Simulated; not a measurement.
# Mo2Cl2F2, r2SCAN: a self-consistent calculation at fixed positions

Program: an electronic-structure code (development build), plane waves with its own PAW datasets. The cell is a known structure type with other elements put in, then strained and with its atoms displaced. It was generated, and needn't be a real material.

## Input

Lengths are in Å, energies in eV and positions fractional. Keys for the starting density, mixing and convergence are left out.

```yaml
crystal:
  lattice:
    - [3.882052, 0.04168, 0.041808]
    - [0.04168, 3.799754, -0.074504]
    - [0.073701, -0.131338, 6.537557]
  atoms:
    - { symbol: Mo, position: [0.001869, 0.50249, 0.20921] }
    - { symbol: Mo, position: [0.494359, 0.969836, 0.79942] }
    - { symbol: Cl, position: [0.00196, 0.486231, 0.645099] }
    - { symbol: Cl, position: [0.485549, 0.975108, 0.362828] }
    - { symbol: F, position: [0.492959, 0.496195, 0.99703] }
    - { symbol: F, position: [0.992003, 0.997392, 0.993799] }
kpoints:
  mp_grid: { grid: [5, 5, 3], shift: [0.0, 0.5, 0.5] }
magnetization:
  spin_polarized: false
scf:
  occupations: { method: fermi_dirac }
  lower_state_search: "off"
hamiltonian:
  pseudopotentials: { kind: paw }
  xc: r2scan
basis:
  ecutwfc: 500
```

## Result

- Free energy: -13717.3424 eV per cell, -2286.2237 eV per atom (its zero depends on the PAW datasets)
- Energy extrapolated to zero smearing: -13717.1837 eV per cell
- Valence electrons: 56
- k-points at the start of the run: 38
- Spin: not polarised

Electrons near each atom are the smooth valence density's integral over a sphere (radii in Å: Mo 1.40, Cl 1.28, F 0.96). The spheres may overlap, only waves up to 11 Å⁻¹ are summed, and the values aren't ionic charges.

| Atom | Electrons |
|---|---|
| Mo 1 | 12.14 |
| Mo 2 | 12.17 |
| Cl 3 | 6.21 |
| Cl 4 | 6.21 |
| F 5 | 6.72 |
| F 6 | 6.71 |

Long-wave Fourier components of the smooth valence density, as its integral over the cell times exp(-iG·r), in electrons:

| h k l | d, Å | Re | Im |
|---|---|---|---|
| 0 0 1 | 6.532 | 12.3 | 0.38 |
| 1 0 0 | 3.881 | 0.03 | -0.90 |
| 0 1 0 | 3.797 | -0.21 | 2.22 |
| 1 0 1 | 3.370 | -0.38 | -9.82 |
| 0 1 -1 | 3.341 | 0.92 | -9.80 |
| 1 0 -1 | 3.304 | -0.24 | 10.1 |
| 0 0 2 | 3.266 | -4.31 | 1.49 |
| 0 1 1 | 3.227 | -0.37 | 10.1 |
| 1 1 0 | 2.745 | -9.53 | -1.65 |
| 1 -1 0 | 2.684 | -9.27 | 1.81 |
| 1 1 -1 | 2.542 | 8.29 | 0.42 |
| 1 0 2 | 2.527 | -0.38 | -11.3 |
| 0 1 -2 | 2.527 | 1.97 | -13.0 |
| 1 -1 1 | 2.522 | 8.43 | 0.64 |

This state isn't known to be the ground state.
